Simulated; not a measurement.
# GeBe, LDA with spin-orbit coupling: a self-consistent calculation at fixed positions

Program: an electronic-structure code (development build), plane waves with its own PAW datasets. The cell is a known structure type with other elements put in, then strained and with its atoms displaced. It was generated, and needn't be a real material.

## Input

Lengths are in Å, energies in eV and positions fractional. Keys for the starting density, mixing and convergence are left out.

```yaml
crystal:
  lattice:
    - [0.033844, 2.459199, 2.477975]
    - [2.448807, 0.038835, 2.472984]
    - [2.447118, 2.452518, 0.040525]
  atoms:
    - { symbol: Ge, position: [0.99352, 0.057313, 0.920904] }
    - { symbol: Be, position: [0.519123, 0.518431, 0.492411] }
kpoints:
  mp_grid: { grid: [6, 6, 6], shift: [0.5, 0.0, 0.5] }
magnetization:
  noncollinear: true
  spin_orbit: true
scf:
  occupations: { method: fermi_dirac }
hamiltonian:
  pseudopotentials: { kind: paw_fr }
  xc: lda
basis:
  ecutwfc: 420
```

## Result

- Free energy: -4302.9447 eV per cell, -2151.4723 eV per atom (its zero depends on the PAW datasets)
- Energy extrapolated to zero smearing: -4302.9299 eV per cell
- Valence electrons: 16
- k-points at the start of the run: 108
- Spin: spinor wavefunctions, with every site's spin moment under 0.01 μB

Electrons near each atom are the smooth valence density's integral over a sphere (radii in Å: Ge 1.40, Be 1.31). The spheres may overlap, only waves up to 11 Å⁻¹ are summed, and the values aren't ionic charges.

| Atom | Electrons |
|---|---|
| Ge 1 | 12.94 |
| Be 2 | 1.92 |

Long-wave Fourier components of the smooth valence density, as its integral over the cell times exp(-iG·r), in electrons:

| h k l | d, Å | Re | Im |
|---|---|---|---|
| 1 1 1 | 2.862 | 8.80 | 1.79 |
| 1 0 0 | 2.809 | 8.86 | 0.45 |
| 0 1 0 | 2.802 | 8.25 | -3.25 |
| 0 0 1 | 2.800 | 7.71 | 4.45 |
| 1 1 0 | 2.455 | 8.30 | -2.72 |
| 1 0 1 | 2.436 | 7.43 | 4.25 |
| 0 1 1 | 2.431 | 8.57 | 1.12 |
| 2 1 1 | 1.745 | 6.27 | 1.41 |
| 1 2 1 | 1.740 | 6.32 | -1.16 |
| 1 1 2 | 1.732 | 4.97 | 4.01 |
| 1 0 -1 | 1.715 | 5.71 | -2.81 |
| 0 1 -1 | 1.713 | 4.13 | -4.80 |
| 1 -1 0 | 1.710 | 5.80 | 2.47 |
| 2 2 1 | 1.493 | 5.60 | -0.78 |

This state isn't known to be the ground state.
